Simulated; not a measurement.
# Ge2Ru2Tb, PBE: a self-consistent calculation at fixed positions

Program: an electronic-structure code (development build), plane waves with its own PAW datasets. The cell is strained, with displaced atoms. It was generated, and needn't be a real material.

## Input

Lengths are in Å, energies in eV and positions fractional. Keys for the starting density, mixing and convergence are left out.

```yaml
crystal:
  lattice:
    - [-0.077967, 4.145048, 0.043011]
    - [4.32609, -0.077967, -0.067315]
    - [2.202562, 1.983383, -4.702226]
  atoms:
    - { symbol: Ge, position: [0.330049, 0.367924, 0.286444] }
    - { symbol: Ge, position: [0.643406, 0.66902, 0.704015] }
    - { symbol: Ru, position: [0.74785, 0.305778, 0.496156] }
    - { symbol: Ru, position: [0.302632, 0.756482, 0.468618] }
    - { symbol: Tb, position: [0.998614, 0.979686, 0.038619] }
kpoints:
  mp_grid: { grid: [5, 5, 4], shift: [0.5, 0.0, 0.5] }
magnetization:
  spin_polarized: false
scf:
  occupations: { method: fermi_dirac }
  lower_state_search: "off"
hamiltonian:
  pseudopotentials: { kind: paw }
  xc: pbe
basis:
  ecutwfc: 420
```

## Result

- Free energy: -30287.2235 eV per cell, -6057.4447 eV per atom (its zero depends on the PAW datasets)
- Energy extrapolated to zero smearing: -30286.7931 eV per cell
- Valence electrons: 79
- k-points at the start of the run: 50
- Spin: not polarised

Electrons near each atom are the smooth valence density's integral over a sphere (radii in Å: Ge 1.40, Ru 1.40, Tb 1.40). The spheres may overlap, only waves up to 11 Å⁻¹ are summed, and the values aren't ionic charges.

| Atom | Electrons |
|---|---|
| Ge 1 | 13.85 |
| Ge 2 | 13.76 |
| Ru 3 | 15.68 |
| Ru 4 | 15.73 |
| Tb 5 | 16.96 |

Long-wave Fourier components of the smooth valence density, as its integral over the cell times exp(-iG·r), in electrons:

| h k l | d, Å | Re | Im |
|---|---|---|---|
| 0 0 1 | 4.688 | -17.0 | -6.68 |
| 0 1 1 | 3.973 | 5.57 | -0.88 |
| 0 1 0 | 3.879 | -2.69 | 3.97 |
| 1 0 0 | 3.818 | -2.35 | -0.24 |
| 1 0 1 | 3.761 | 0.86 | -4.88 |
| 1 -1 0 | 3.046 | 12.2 | 1.80 |
| 1 1 1 | 2.938 | 12.0 | 3.38 |
| 1 -1 -1 | 2.599 | 20.4 | -0.78 |
| 0 1 2 | 2.571 | 20.2 | -4.61 |
| 1 0 -1 | 2.519 | 30.1 | 2.26 |
| 1 -1 1 | 2.512 | 21.1 | -2.11 |
| 1 1 2 | 2.498 | 22.2 | -5.58 |
| 0 1 -1 | 2.495 | 26.3 | 0.89 |
| 1 1 0 | 2.481 | 18.5 | -4.01 |

This state isn't known to be the ground state.
